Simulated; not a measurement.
# Ni4W, PBE +U: a self-consistent calculation at fixed positions

Program: an electronic-structure code (development build), plane waves with its own PAW datasets. The cell is strained, with displaced atoms. It was generated, and needn't be a real material.

## Input

Lengths are in Å, energies in eV and positions fractional. Keys for the starting density, mixing and convergence are left out.

```yaml
crystal:
  lattice:
    - [0.001138, -0.039299, 3.629621]
    - [2.95627, -2.964961, 1.847417]
    - [2.981167, 2.990996, -1.845581]
  atoms:
    - { symbol: Ni, position: [0.301083, 0.832849, 0.599684], spin: 2.0 }
    - { symbol: Ni, position: [0.161399, 0.415179, 0.72674], spin: 2.0 }
    - { symbol: Ni, position: [0.600757, 0.202836, 0.437784], spin: 2.0 }
    - { symbol: Ni, position: [0.890715, 0.590033, 0.260846], spin: 2.0 }
    - { symbol: W, position: [0.043666, 0.960405, 0.011476], spin: 1.0 }
kpoints:
  mp_grid: { grid: [6, 4, 4], shift: [0.0, 0.5, 0.5] }
magnetization:
  spin_polarized: true
  magnetic_field: 10.96
scf:
  occupations: { method: gaussian, width: 0.0168 }
  lower_state_search: "off"
hamiltonian:
  pseudopotentials: { kind: paw }
  xc: pbe
  hubbard:
    projectors: all-electron-ortho-atomic
    sites:
      - { l: d, u_eff: 5.83, site: 0 }
      - { l: d, u_eff: 5.83, site: 1 }
      - { l: d, u_eff: 5.83, site: 2 }
      - { l: d, u_eff: 5.83, site: 3 }
      - { l: d, u_eff: 3.11, site: 4 }
basis:
  ecutwfc: 420
```

## Result

- Free energy: -33727.6617 eV per cell, -6745.5323 eV per atom (its zero depends on the PAW datasets)
- Energy extrapolated to zero smearing: -33727.6616 eV per cell
- Valence electrons: 86
- k-points at the start of the run: 48
- Spin: collinear
- Total spin moment of the cell: about 4.2 μB

Electrons near each atom are the smooth valence density's integral over a sphere (radii in Å: Ni 1.38, W 1.40). The spheres may overlap, only waves up to 11 Å⁻¹ are summed, and the values aren't ionic charges. The spin moments are the program's own, from other spheres that don't overlap.

| Atom | Electrons | Spin moment, μB |
|---|---|---|
| Ni 1 | 18.30 | 0.01 |
| Ni 2 | 17.95 | 0.96 |
| Ni 3 | 17.88 | 0.95 |
| Ni 4 | 18.05 | 0.92 |
| W 5 | 12.37 | 0.87 |

Long-wave Fourier components of the smooth valence density, as the integral over the cell of the density times exp(-iG·r), in electrons:

| h k l | d, Å | Re | Im |
|---|---|---|---|
| 0 0 1 | 4.209 | -20.3 | 2.39 |
| 0 1 0 | 4.172 | -4.61 | 1.56 |
| 1 1 -1 | 3.123 | -4.53 | -9.46 |
| 1 1 0 | 3.098 | -4.57 | 7.24 |
| 1 0 -1 | 3.095 | -11.8 | 4.52 |
| 1 0 0 | 3.064 | 9.64 | -9.99 |
| 0 1 1 | 2.969 | 2.52 | 6.54 |
| 0 1 -1 | 2.958 | -2.10 | 2.79 |
| 1 1 -2 | 2.163 | 43.5 | 4.93 |
| 1 0 -2 | 2.156 | 1.34 | 6.28 |
| 1 2 -1 | 2.154 | -10.3 | -3.14 |
| 1 2 0 | 2.147 | 47.5 | -1.33 |
| 1 1 1 | 2.138 | -0.25 | 0.19 |
| 1 -1 -1 | 2.127 | 43.6 | 4.92 |

This state isn't known to be the ground state.
